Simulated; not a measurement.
# Fe3S8ClPb4, r2SCAN: a self-consistent calculation at fixed positions

Program: an electronic-structure code (development build), plane waves with its own PAW datasets. The cell is a known structure type with other elements put in, then strained and with its atoms displaced. It was generated, and needn't be a real material.

## Input

Lengths are in Å, energies in eV and positions fractional. Keys for the starting density, mixing and convergence are left out.

```yaml
crystal:
  lattice:
    - [4.492999, -0.079762, 0.047379]
    - [-0.079762, 4.497775, 0.016156]
    - [0.185255, 0.063173, 17.559016]
  atoms:
    - { symbol: Fe, position: [0.003562, 0.011602, 0.502167] }
    - { symbol: S, position: [0.015505, 0.508136, 0.497049] }
    - { symbol: S, position: [0.48537, 0.005793, 0.502148] }
    - { symbol: Cl, position: [0.99987, 0.998165, 0.001273] }
    - { symbol: Pb, position: [0.489841, 0.491493, 0.121948] }
    - { symbol: Pb, position: [0.495732, 0.489419, 0.880988] }
    - { symbol: Pb, position: [0.495432, 0.503642, 0.381305] }
    - { symbol: Pb, position: [0.50373, 0.498858, 0.618859] }
    - { symbol: Fe, position: [0.006329, 0.005206, 0.246192] }
    - { symbol: Fe, position: [0.996207, 0.995813, 0.757997] }
    - { symbol: S, position: [0.01451, 0.010521, 0.368254] }
    - { symbol: S, position: [0.001415, 0.009693, 0.629547] }
    - { symbol: S, position: [0.992528, 0.493422, 0.210248] }
    - { symbol: S, position: [0.491807, 0.014029, 0.211893] }
    - { symbol: S, position: [0.986823, 0.503929, 0.787786] }
    - { symbol: S, position: [0.493354, 0.003244, 0.787645] }
kpoints:
  mp_grid: { grid: [4, 4, 1], shift: [0.5, 0.5, 0.5] }
magnetization:
  spin_polarized: false
scf:
  occupations: { method: fermi_dirac }
  lower_state_search: "off"
hamiltonian:
  pseudopotentials: { kind: paw }
  xc: r2scan
basis:
  ecutwfc: 500
```

## Result

- Free energy: -69474.4507 eV per cell, -4342.1532 eV per atom (its zero depends on the PAW datasets)
- Energy extrapolated to zero smearing: -69474.1414 eV per cell
- Valence electrons: 159
- k-points at the start of the run: 8
- Spin: not polarised

Electrons near each atom are the smooth valence density's integral over a sphere (radii in Å: Fe 1.40, S 1.32, Cl 1.28, Pb 1.40). The spheres may overlap, only waves up to 11 Å⁻¹ are summed, and the values aren't ionic charges.

| Atom | Electrons |
|---|---|
| Fe 1 | 16.27 |
| S 2 | 5.47 |
| S 3 | 5.48 |
| Cl 4 | 6.13 |
| Pb 5 | 11.90 |
| Pb 6 | 11.86 |
| Pb 7 | 11.76 |
| Pb 8 | 11.75 |
| Fe 9 | 15.93 |
| Fe 10 | 15.86 |
| S 11 | 5.40 |
| S 12 | 5.39 |
| S 13 | 5.42 |
| S 14 | 5.43 |
| S 15 | 5.42 |
| S 16 | 5.42 |

Long-wave Fourier components of the smooth valence density, as its integral over the cell times exp(-iG·r), in electrons:

| h k l | d, Å | Re | Im |
|---|---|---|---|
| 0 0 1 | 17.556 | -22.0 | -0.09 |
| 0 0 2 | 8.778 | -14.3 | 0.14 |
| 0 0 3 | 5.852 | -27.1 | 0.88 |
| 0 1 0 | 4.496 | 13.6 | -3.05 |
| 1 0 0 | 4.490 | 13.6 | -2.57 |
| 0 0 4 | 4.389 | 15.2 | -1.55 |
| 1 0 1 | 4.372 | -14.5 | 0.89 |
| 0 1 1 | 4.363 | -13.7 | 0.63 |
| 0 1 -1 | 4.347 | -11.6 | -0.12 |
| 1 0 -1 | 4.328 | -10.7 | 0.68 |
| 1 0 2 | 4.032 | -10.7 | -0.54 |
| 0 1 2 | 4.014 | -11.6 | -0.25 |
| 0 1 -2 | 3.989 | -10.7 | -0.42 |
| 1 0 -2 | 3.963 | -11.3 | -1.34 |

This state isn't known to be the ground state.
